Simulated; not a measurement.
# RbF3V, PBE: a self-consistent calculation at fixed positions

Program: an electronic-structure code (development build), plane waves with its own PAW datasets. The cell matches entry 4344528 of the Crystallography Open Database, at 1.021 times its volume per atom.

## Input

Lengths are in Å, energies in eV and positions fractional. Keys for the starting density, mixing and convergence are left out.

```yaml
crystal:
  lattice:
    - [4.211286, 0.0, 0.0]
    - [0.0, 4.211286, 0.0]
    - [0.0, 0.0, 4.211286]
  atoms:
    - { symbol: Rb, position: [0.0, 0.0, 0.0] }
    - { symbol: F, position: [0.5, 0.5, 0.0] }
    - { symbol: F, position: [0.0, 0.5, 0.5] }
    - { symbol: F, position: [0.5, 0.0, 0.5] }
    - { symbol: V, position: [0.5, 0.5, 0.5] }
kpoints:
  mp_grid: { grid: [4, 4, 4], shift: [0.5, 0.5, 0.5] }
magnetization:
  spin_polarized: false
scf:
  occupations: { method: fermi_dirac, width: 0.0123 }
  lower_state_search: "off"
hamiltonian:
  pseudopotentials: { kind: paw }
  xc: pbe
basis:
  ecutwfc: 420
```

## Result

- Free energy: -8607.9479 eV per cell, -1721.5896 eV per atom (its zero depends on the PAW datasets)
- Energy extrapolated to zero smearing: -8607.9355 eV per cell
- Valence electrons: 43
- k-points at the start of the run: 4
- Spin: not polarised

Electrons near each atom are the smooth valence density's integral over a sphere (radii in Å: Rb 1.40, F 0.96, V 1.40). The spheres may overlap, only waves up to 11 Å⁻¹ are summed, and the values aren't ionic charges.

| Atom | Electrons |
|---|---|
| Rb 1 | 7.47 |
| F 2 | 6.71 |
| F 3 | 6.71 |
| F 4 | 6.71 |
| V 5 | 12.17 |

Long-wave Fourier components of the smooth valence density, as its integral over the cell times exp(-iG·r), in electrons:

| h k l | d, Å | Re | Im |
|---|---|---|---|
| 0 0 1 | 4.211 | -10.4 | 0.00 |
| 0 1 0 | 4.211 | -10.4 | 0.00 |
| 1 0 0 | 4.211 | -10.4 | 0.00 |
| 0 1 1 | 2.978 | 6.97 | 0.00 |
| 0 1 -1 | 2.978 | 6.97 | 0.00 |
| 1 0 1 | 2.978 | 6.97 | 0.00 |
| 1 0 -1 | 2.978 | 6.97 | 0.00 |
| 1 1 0 | 2.978 | 6.97 | 0.00 |
| 1 -1 0 | 2.978 | 6.97 | 0.00 |
| 1 1 1 | 2.431 | 10.2 | 0.00 |
| 1 1 -1 | 2.431 | 10.2 | 0.00 |
| 1 -1 1 | 2.431 | 10.2 | 0.00 |
| 1 -1 -1 | 2.431 | 10.2 | 0.00 |
| 0 0 2 | 2.106 | 20.9 | 0.00 |

This state isn't known to be the ground state.
